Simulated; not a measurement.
# Sn4Ni2Pr2, PBE +U: a self-consistent calculation at fixed positions

Program: an electronic-structure code (development build), plane waves with its own PAW datasets. The cell is a known structure type with other elements put in, at an estimated volume. It was generated, and needn't be a real material.

## Input

Lengths are in Å, energies in eV and positions fractional. Keys for the starting density, mixing and convergence are left out.

```yaml
crystal:
  lattice:
    - [4.78282318, 0.0, 0.0]
    - [0.0, 4.33887966, 0.0]
    - [-1.88207428, 0.0, 8.64645877]
  atoms:
    - { symbol: Sn, position: [0.0336, 0.25, 0.0899] }
    - { symbol: Sn, position: [0.9664, 0.75, 0.9101] }
    - { symbol: Ni, position: [0.1179, 0.25, 0.3877], spin: 2.0 }
    - { symbol: Ni, position: [0.8821, 0.75, 0.6123], spin: 2.0 }
    - { symbol: Pr, position: [0.4122, 0.25, 0.7988], spin: 2.0 }
    - { symbol: Pr, position: [0.5878, 0.75, 0.2012], spin: 2.0 }
    - { symbol: Sn, position: [0.6697, 0.25, 0.4926] }
    - { symbol: Sn, position: [0.3303, 0.75, 0.5074] }
kpoints:
  mp_grid: { grid: [4, 4, 2], shift: [0.5, 0.0, 0.0] }
magnetization:
  spin_polarized: true
scf:
  occupations: { method: fermi_dirac, width: 0.0355 }
hamiltonian:
  pseudopotentials: { kind: paw }
  xc: pbe
  hubbard:
    projectors: all-electron-ortho-atomic
    sites:
      - { species: Ni, l: d, u_eff: 2.02 }
      - { species: Pr, l: f, u_eff: 4.0 }
basis:
  ecutwfc: 420
```

## Result

- Free energy: -49645.5983 eV per cell, -6205.6998 eV per atom (its zero depends on the PAW datasets)
- Energy extrapolated to zero smearing: -49645.5884 eV per cell
- Valence electrons: 118
- k-points at the start of the run: 16 (the crystal's symmetry wasn't imposed)
- Spin: collinear
- Total spin moment of the cell: about 4.7 μB

Electrons near each atom are the smooth valence density's integral over a sphere (radii in Å: Sn 1.40, Ni 1.38, Pr 1.40). The spheres may overlap, only waves up to 11 Å⁻¹ are summed, and the values aren't ionic charges. The spin moments are the program's own, from other spheres that don't overlap.

| Atom | Electrons | Spin moment, μB |
|---|---|---|
| Sn 1 | 12.49 | 0.00 |
| Sn 2 | 12.49 | 0.00 |
| Ni 3 | 17.82 | 0.10 |
| Ni 4 | 17.82 | 0.10 |
| Pr 5 | 10.37 | 2.08 |
| Pr 6 | 10.37 | 2.08 |
| Sn 7 | 12.62 | 0.00 |
| Sn 8 | 12.62 | 0.00 |

Long-wave Fourier components of the smooth valence density, as the integral over the cell of the density times exp(-iG·r), in electrons:

| h k l | d, Å | Re | Im |
|---|---|---|---|
| 0 0 1 | 8.646 | -23.5 | 0.00 |
| 1 0 0 | 4.673 | 19.4 | 0.00 |
| 1 0 -1 | 4.535 | 12.7 | 0.00 |
| 0 0 2 | 4.323 | 21.2 | 0.00 |
| 0 1 1 | 3.878 | -16.9 | 0.00 |
| 0 1 -1 | 3.878 | 16.9 | 0.00 |
| 1 0 1 | 3.788 | -2.53 | 0.00 |
| 1 0 -2 | 3.575 | -6.88 | 0.00 |
| 1 1 0 | 3.180 | -13.8 | 0.00 |
| 1 -1 0 | 3.180 | 13.8 | 0.00 |
| 1 1 -1 | 3.135 | 26.0 | 0.00 |
| 1 -1 -1 | 3.135 | -26.0 | 0.00 |
| 0 1 2 | 3.062 | 20.3 | 0.02 |
| 0 1 -2 | 3.062 | -20.3 | -0.02 |

This state isn't known to be the ground state. An open f shell has many self-consistent states, and a run often ends in a higher one.
